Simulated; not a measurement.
# O6CaBa2W, PBE: a self-consistent calculation at fixed positions

Program: an electronic-structure code (development build), plane waves with its own PAW datasets. The cell is strained, with displaced atoms. It was generated, and needn't be a real material.

## Input

Lengths are in Å, energies in eV and positions fractional. Keys for the starting density, mixing and convergence are left out.

```yaml
crystal:
  lattice:
    - [0.024164, 6.016102, 0.032473]
    - [5.944042, 0.024164, 0.006158]
    - [2.979743, 2.997141, -4.198326]
  atoms:
    - { symbol: O, position: [0.267955, 0.203393, 0.995225] }
    - { symbol: O, position: [0.236538, 0.728065, 0.971145] }
    - { symbol: O, position: [0.729155, 0.78118, 0.984183] }
    - { symbol: O, position: [0.789414, 0.259102, 0.998716] }
    - { symbol: Ca, position: [0.535196, 0.527218, 0.961382] }
    - { symbol: Ba, position: [0.757963, 0.236063, 0.511689] }
    - { symbol: Ba, position: [0.241814, 0.741298, 0.524187] }
    - { symbol: W, position: [0.011933, 0.985735, 0.992754] }
    - { symbol: O, position: [0.208292, 0.199007, 0.571921] }
    - { symbol: O, position: [0.789993, 0.763714, 0.473123] }
kpoints:
  mp_grid: { grid: [4, 4, 4], shift: [0.0, 0.5, 0.0] }
magnetization:
  spin_polarized: false
scf:
  occupations: { method: fermi_dirac }
  lower_state_search: "off"
hamiltonian:
  pseudopotentials: { kind: paw }
  xc: pbe
basis:
  ecutwfc: 420
```

## Result

- Free energy: -27516.8915 eV per cell, -2751.6891 eV per atom (its zero depends on the PAW datasets)
- Energy extrapolated to zero smearing: -27516.8915 eV per cell
- Valence electrons: 80
- k-points at the start of the run: 32
- Spin: not polarised

Electrons near each atom are the smooth valence density's integral over a sphere (radii in Å: O 0.95, Ca 1.40, Ba 1.40, W 1.40). The spheres may overlap, only waves up to 11 Å⁻¹ are summed, and the values aren't ionic charges.

| Atom | Electrons |
|---|---|
| O 1 | 5.64 |
| O 2 | 5.69 |
| O 3 | 5.69 |
| O 4 | 5.65 |
| Ca 5 | 9.15 |
| Ba 6 | 7.37 |
| Ba 7 | 7.38 |
| W 8 | 12.98 |
| O 9 | 5.79 |
| O 10 | 5.71 |

Long-wave Fourier components of the smooth valence density, as the integral over the cell of the density times exp(-iG·r), in electrons:

| h k l | d, Å | Re | Im |
|---|---|---|---|
| 1 0 0 | 4.923 | 6.75 | 0.88 |
| 1 0 1 | 4.873 | 4.09 | -0.66 |
| 0 1 0 | 4.863 | 6.70 | 2.64 |
| 0 1 1 | 4.854 | 3.29 | 0.71 |
| 1 1 1 | 4.245 | 15.4 | -1.03 |
| 0 0 1 | 4.217 | 16.7 | 6.53 |
| 1 -1 0 | 4.211 | 15.4 | -1.42 |
| 2 0 1 | 3.008 | 11.3 | -3.99 |
| 1 1 0 | 3.006 | 11.0 | -3.49 |
| 1 -1 -1 | 2.989 | 10.4 | -2.03 |
| 1 1 2 | 2.978 | 9.77 | 1.20 |
| 0 2 1 | 2.972 | 11.6 | -0.79 |
| 1 -1 1 | 2.971 | 10.1 | 1.70 |
| 2 1 1 | 2.573 | 8.51 | 1.56 |

This state isn't known to be the ground state.
